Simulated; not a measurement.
# TbCl6Na4, BLYP: a self-consistent calculation at fixed positions

Program: an electronic-structure code (development build), plane waves with its own PAW datasets. The system is an isolated atom, molecule or cluster in a periodic box.

## Input

Lengths are in Å, energies in eV and positions fractional. Keys for the starting density, mixing and convergence are left out.

```yaml
crystal:
  lattice:
    - [17.64652, 0.0, 0.0]
    - [0.0, 20.299587, 0.0]
    - [0.0, 0.0, 17.655335]
  atoms:
    - { symbol: Tb, position: [0.574093387, 0.502498098, 0.577983456] }
    - { symbol: Cl, position: [0.598288762, 0.628434949, 0.56542089] }
    - { symbol: Cl, position: [0.724530741, 0.479341239, 0.574826489] }
    - { symbol: Cl, position: [0.578809425, 0.509078921, 0.724668282] }
    - { symbol: Cl, position: [0.543880724, 0.374102643, 0.588289784] }
    - { symbol: Cl, position: [0.570334021, 0.493032869, 0.425401866] }
    - { symbol: Cl, position: [0.422953698, 0.526146953, 0.580305998] }
    - { symbol: Na, position: [0.275469259, 0.548890333, 0.582344281] }
    - { symbol: Na, position: [0.52128039, 0.239466633, 0.599870089] }
    - { symbol: Na, position: [0.625283495, 0.760533367, 0.55595237] }
    - { symbol: Na, position: [0.568243873, 0.487190957, 0.275331718] }
kpoints:
  mp_grid: { grid: [1, 1, 1], shift: [0.0, 0.0, 0.0] }
magnetization:
  spin_polarized: false
scf:
  occupations: { method: fermi_dirac }
  lower_state_search: "off"
hamiltonian:
  pseudopotentials: { kind: paw }
  xc: blyp
basis:
  ecutwfc: 420
```

## Result

- Free energy: -22439.6386 eV per cell, -2039.9671 eV per atom (its zero depends on the PAW datasets)
- Energy extrapolated to zero smearing: -22439.3679 eV per cell
- Valence electrons: 97
- k-points at the start of the run: 1
- Spin: not polarised

Electrons near each atom are the smooth valence density's integral over a sphere (radii in Å: Tb 1.40, Cl 1.28, Na 1.40). The spheres may overlap, only waves up to 11 Å⁻¹ are summed, and the values aren't ionic charges.

| Atom | Electrons |
|---|---|
| Tb 1 | 16.78 |
| Cl 2 | 6.22 |
| Cl 3 | 6.17 |
| Cl 4 | 6.19 |
| Cl 5 | 6.20 |
| Cl 6 | 6.20 |
| Cl 7 | 6.20 |
| Na 8 | 8.13 |
| Na 9 | 8.11 |
| Na 10 | 8.12 |
| Na 11 | 8.13 |

Long-wave Fourier components of the smooth valence density, as its integral over the cell times exp(-iG·r), in electrons:

| h k l | d, Å | Re | Im |
|---|---|---|---|
| 0 1 0 | 20.300 | -72.7 | 2.57 |
| 0 0 1 | 17.655 | -72.6 | 29.7 |
| 1 0 0 | 17.646 | -72.9 | 27.0 |
| 0 1 1 | 13.322 | 51.7 | -22.5 |
| 0 1 -1 | 13.322 | 51.8 | 14.9 |
| 1 1 0 | 13.318 | 50.4 | -15.5 |
| 1 -1 0 | 13.318 | 55.1 | -19.6 |
| 1 0 1 | 12.481 | 47.7 | -39.2 |
| 1 0 -1 | 12.481 | 58.1 | 1.35 |
| 1 1 1 | 10.632 | -33.4 | 20.5 |
| 1 1 -1 | 10.632 | -32.9 | -0.26 |
| 1 -1 1 | 10.632 | -35.1 | 22.3 |
| 1 -1 -1 | 10.632 | -42.1 | -0.49 |
| 0 2 0 | 10.150 | 42.6 | -4.58 |

This state isn't known to be the ground state.
